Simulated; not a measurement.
# Li2Ta2N6, a composed functional: a self-consistent calculation at fixed positions

Program: an electronic-structure code (development build), plane waves with its own PAW datasets. The cell is a known structure type with other elements put in, at an estimated volume. It was generated, and needn't be a real material.

## Input

Lengths are in Å, energies in eV and positions fractional. Keys for the starting density, mixing and convergence are left out.

```yaml
crystal:
  lattice:
    - [2.633842, 4.561943, 0.0]
    - [-2.633842, 4.561943, 0.0]
    - [0.0, -3.041296, 4.695669]
  atoms:
    - { symbol: Li, position: [0.2808, 0.2808, 0.8424] }
    - { symbol: Li, position: [0.7808, 0.7808, 0.3424] }
    - { symbol: Ta, position: [0.0009, 0.0009, 0.0027] }
    - { symbol: Ta, position: [0.5009, 0.5009, 0.5027] }
    - { symbol: "N", position: [0.11927, 0.3637, 0.2094] }
    - { symbol: "N", position: [0.72643, 0.11927, 0.2094] }
    - { symbol: "N", position: [0.3637, 0.72643, 0.2094] }
    - { symbol: "N", position: [0.22643, 0.8637, 0.7094] }
    - { symbol: "N", position: [0.8637, 0.61927, 0.7094] }
    - { symbol: "N", position: [0.61927, 0.22643, 0.7094] }
kpoints:
  mp_grid: { grid: [4, 4, 4], shift: [0.0, 0.0, 0.5] }
magnetization:
  spin_polarized: false
scf:
  occupations: { method: fermi_dirac }
  lower_state_search: "off"
hamiltonian:
  pseudopotentials: { kind: paw }
  xc:
    exchange: { pbe: { weight: 1.0, kappa: 1.048, mu: 0.1266 } }
    correlation: lyp
basis:
  ecutwfc: 420
```

## Result

- Free energy: -22248.3265 eV per cell, -2224.8327 eV per atom (its zero depends on the PAW datasets)
- Energy extrapolated to zero smearing: -22248.1447 eV per cell
- Valence electrons: 62
- k-points at the start of the run: 10
- Spin: not polarised

Electrons near each atom are the smooth valence density's integral over a sphere (radii in Å: Li 1.40, Ta 1.40, N 1.02). The spheres may overlap, only waves up to 11 Å⁻¹ are summed, and the values aren't ionic charges.

| Atom | Electrons |
|---|---|
| Li 1 | 3.20 |
| Li 2 | 3.20 |
| Ta 3 | 12.01 |
| Ta 4 | 12.01 |
| N 5 | 4.78 |
| N 6 | 4.78 |
| N 7 | 4.78 |
| N 8 | 4.78 |
| N 9 | 4.78 |
| N 10 | 4.78 |

Long-wave Fourier components of the smooth valence density, as its integral over the cell times exp(-iG·r), in electrons:

| h k l | d, Å | Re | Im |
|---|---|---|---|
| 0 1 -1 | 3.829 | 15.8 | -2.83 |
| 1 0 -1 | 3.829 | 15.8 | -2.83 |
| 1 1 0 | 3.829 | 15.8 | 2.83 |
| 0 1 1 | 2.788 | 11.6 | -3.10 |
| 1 0 1 | 2.788 | 11.6 | -3.10 |
| 1 1 -2 | 2.788 | 11.6 | 3.10 |
| 1 2 -1 | 2.634 | 6.12 | 0.00 |
| 1 -1 0 | 2.634 | 6.12 | 0.00 |
| 2 1 -1 | 2.634 | 6.12 | 0.00 |
| 0 0 2 | 2.348 | -5.69 | -5.00 |
| 1 2 -2 | 2.297 | -11.7 | 3.07 |
| 1 -1 1 | 2.297 | 11.7 | 3.07 |
| 1 -1 -1 | 2.297 | -11.7 | 3.07 |
| 2 1 -2 | 2.297 | 11.7 | -3.07 |

This state isn't known to be the ground state.
